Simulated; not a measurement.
# Li2SnCu, a composed functional: a self-consistent calculation at fixed positions

Program: an electronic-structure code (development build), plane waves with its own PAW datasets. The cell matches entry 1525056 of the Crystallography Open Database, at 0.979 times its volume per atom.

## Input

Lengths are in Å, energies in eV and positions fractional. Keys for the starting density, mixing and convergence are left out.

```yaml
crystal:
  lattice:
    - [0.0, 3.118855, 3.118855]
    - [3.118855, 0.0, 3.118855]
    - [3.118855, 3.118855, 0.0]
  atoms:
    - { symbol: Li, position: [0.5, 0.5, 0.5] }
    - { symbol: Sn, position: [0.0, 0.0, 0.0] }
    - { symbol: Cu, position: [0.75, 0.75, 0.75] }
    - { symbol: Li, position: [0.25, 0.25, 0.25] }
kpoints:
  mp_grid: { grid: [3, 3, 3], shift: [0, 0, 0] }
magnetization:
  spin_polarized: false
scf:
  occupations: { method: fermi_dirac, width: 0.0124 }
hamiltonian:
  pseudopotentials: { kind: paw }
  xc:
    exchange: pbe
    correlation: pbe
    exx: { coeff: 0.186, omega: 0.226 }
basis:
  ecutwfc: 420
```

## Result

The hybrid ran on the mesh above. Its free energy and density were then corrected to a 5×5×5 mesh, by adding the change that a PBE run showed between the two meshes.

- Free energy: -13062.5869 eV per cell, -3265.6467 eV per atom (its zero depends on the PAW datasets)
- Valence electrons: 39
- k-points at the start of the run: 4
- Spin: not polarised

Electrons near each atom are the smooth valence density's integral over a sphere (radii in Å: Li 1.40, Sn 1.40, Cu 1.40). The spheres may overlap, only waves up to 11 Å⁻¹ are summed, and the values aren't ionic charges.

| Atom | Electrons |
|---|---|
| Li 1 | 2.73 |
| Sn 2 | 12.32 |
| Cu 3 | 18.54 |
| Li 4 | 2.94 |

Long-wave Fourier components of the smooth valence density, as its integral over the cell times exp(-iG·r), in electrons:

| h k l | d, Å | Re | Im |
|---|---|---|---|
| 0 0 1 | 3.601 | 7.35 | 13.7 |
| 0 1 0 | 3.601 | 7.35 | 13.7 |
| 1 0 0 | 3.601 | 7.35 | 13.7 |
| 1 1 1 | 3.601 | 7.35 | -13.7 |
| 0 1 1 | 3.119 | -6.42 | 0.00 |
| 1 0 1 | 3.119 | -6.42 | 0.00 |
| 1 1 0 | 3.119 | -6.42 | 0.00 |
| 0 1 -1 | 2.205 | 21.2 | 0.00 |
| 1 0 -1 | 2.205 | 21.2 | 0.00 |
| 1 1 2 | 2.205 | 21.2 | 0.00 |
| 1 -1 0 | 2.205 | 21.2 | 0.00 |
| 1 2 1 | 2.205 | 21.2 | 0.00 |
| 2 1 1 | 2.205 | 21.2 | 0.00 |
| 0 1 2 | 1.881 | 3.33 | -9.39 |

This state isn't known to be the ground state.
